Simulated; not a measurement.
# TiNaSe2, a composed functional: a self-consistent calculation at fixed positions

Program: an electronic-structure code (development build), plane waves with its own PAW datasets. The cell is a known structure type with other elements put in, then strained and with its atoms displaced. It was generated, and needn't be a real material.

## Input

Lengths are in Å, energies in eV and positions fractional. Keys for the starting density, mixing and convergence are left out.

```yaml
crystal:
  lattice:
    - [1.766258, 3.17299, 0.075438]
    - [-1.667869, 3.116185, -0.003827]
    - [-1.543918, 1.101549, 7.101902]
  atoms:
    - { symbol: Ti, position: [0.96139, 0.994733, 0.999905] }
    - { symbol: Na, position: [0.504142, 0.993767, 0.512719] }
    - { symbol: Se, position: [0.2656, 0.461801, 0.821723] }
    - { symbol: Se, position: [0.661944, 0.598875, 0.156219] }
kpoints:
  mp_grid: { grid: [6, 6, 3], shift: [0.0, 0.5, 0.5] }
magnetization:
  spin_polarized: false
scf:
  occupations: { method: fermi_dirac }
  lower_state_search: "off"
hamiltonian:
  pseudopotentials: { kind: paw }
  xc:
    exchange: { pbe: { weight: 1.0, kappa: 0.657, mu: 0.2575 } }
    correlation: pbe
basis:
  ecutwfc: 420
```

## Result

- Free energy: -14969.8879 eV per cell, -3742.4720 eV per atom (its zero depends on the PAW datasets)
- Energy extrapolated to zero smearing: -14969.8345 eV per cell
- Valence electrons: 53
- k-points at the start of the run: 54
- Spin: not polarised

Electrons near each atom are the smooth valence density's integral over a sphere (radii in Å: Ti 1.40, Na 1.40, Se 1.40). The spheres may overlap, only waves up to 11 Å⁻¹ are summed, and the values aren't ionic charges.

| Atom | Electrons |
|---|---|
| Ti 1 | 11.74 |
| Na 2 | 8.24 |
| Se 3 | 15.43 |
| Se 4 | 15.50 |

Long-wave Fourier components of the smooth valence density, as its integral over the cell times exp(-iG·r), in electrons:

| h k l | d, Å | Re | Im |
|---|---|---|---|
| 0 0 1 | 7.123 | 17.2 | 1.70 |
| 0 0 2 | 3.561 | 3.00 | -2.83 |
| 1 1 0 | 3.100 | -1.78 | 1.91 |
| 1 0 0 | 3.042 | -6.35 | 0.37 |
| 1 1 1 | 3.033 | -6.29 | -0.55 |
| 0 1 1 | 2.932 | -1.25 | 0.75 |
| 1 0 -1 | 2.896 | -7.24 | -1.23 |
| 0 1 0 | 2.885 | -5.37 | 4.20 |
| 1 0 1 | 2.709 | 25.8 | 4.93 |
| 1 1 -1 | 2.683 | 29.2 | 1.88 |
| 0 1 2 | 2.567 | 28.5 | -1.33 |
| 1 1 2 | 2.559 | -15.4 | -0.05 |
| 0 1 -1 | 2.473 | -14.8 | 3.47 |
| 1 0 -2 | 2.427 | -12.3 | -0.44 |

This state isn't known to be the ground state.
